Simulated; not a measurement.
# In4P4, r2SCAN: a self-consistent calculation at fixed positions

Program: an electronic-structure code (development build), plane waves with its own PAW datasets. The cell is a known structure type with other elements put in, at an estimated volume, with no exact symmetry. It was generated, and needn't be a real material.

## Input

Lengths are in Å, energies in eV and positions fractional. Keys for the starting density, mixing and convergence are left out.

```yaml
crystal:
  lattice:
    - [-2.92335127, 2.95918541, 5.86264932]
    - [2.95890722, -2.9376917, 5.86967994]
    - [2.92870475, 2.93601457, 0.01426266]
  atoms:
    - { symbol: In, position: [0.055306, 0.997437, 0.962212] }
    - { symbol: In, position: [0.998946, 0.514296, 0.551517] }
    - { symbol: In, position: [0.483781, 0.010635, 0.471912] }
    - { symbol: In, position: [0.528841, 0.497041, 0.987175] }
    - { symbol: P, position: [0.15077, 0.097235, 0.508853] }
    - { symbol: P, position: [0.089311, 0.619991, 0.028196] }
    - { symbol: P, position: [0.626169, 0.114557, 0.982844] }
    - { symbol: P, position: [0.627741, 0.626804, 0.517285] }
kpoints:
  mp_grid: { grid: [3, 3, 4], shift: [0.5, 0.0, 0.0] }
magnetization:
  spin_polarized: false
scf:
  occupations: { method: methfessel_paxton, width: 0.0198 }
  lower_state_search: "off"
hamiltonian:
  pseudopotentials: { kind: paw }
  xc: r2scan
basis:
  ecutwfc: 500
```

## Result

- Free energy: -25484.4413 eV per cell, -3185.5552 eV per atom (its zero depends on the PAW datasets)
- Energy extrapolated to zero smearing: -25484.4413 eV per cell
- Valence electrons: 72
- k-points at the start of the run: 19
- Spin: not polarised

Electrons near each atom are the smooth valence density's integral over a sphere (radii in Å: In 1.40, P 1.39). The spheres may overlap, only waves up to 11 Å⁻¹ are summed, and the values aren't ionic charges.

| Atom | Electrons |
|---|---|
| In 1 | 11.63 |
| In 2 | 11.65 |
| In 3 | 11.70 |
| In 4 | 11.52 |
| P 5 | 4.94 |
| P 6 | 4.66 |
| P 7 | 4.49 |
| P 8 | 4.67 |

Long-wave Fourier components of the smooth valence density, as its integral over the cell times exp(-iG·r), in electrons:

| h k l | d, Å | Re | Im |
|---|---|---|---|
| 0 1 0 | 6.797 | 0.60 | 0.93 |
| 1 0 0 | 6.786 | -0.35 | -2.49 |
| 1 1 0 | 5.866 | -1.98 | -4.80 |
| 1 -1 0 | 4.165 | -0.70 | -9.09 |
| 0 0 1 | 4.147 | 0.28 | 4.60 |
| 1 0 1 | 3.548 | 0.23 | 4.95 |
| 0 1 1 | 3.543 | -0.85 | -2.89 |
| 1 2 0 | 3.542 | 0.29 | -3.22 |
| 2 1 0 | 3.538 | -2.53 | 0.06 |
| 0 1 -1 | 3.537 | -0.82 | 1.98 |
| 1 0 -1 | 3.529 | 0.39 | -4.55 |
| 0 2 0 | 3.398 | 34.3 | -11.1 |
| 1 1 1 | 3.397 | 32.2 | 6.34 |
| 2 0 0 | 3.393 | 30.7 | -15.4 |

This state isn't known to be the ground state.
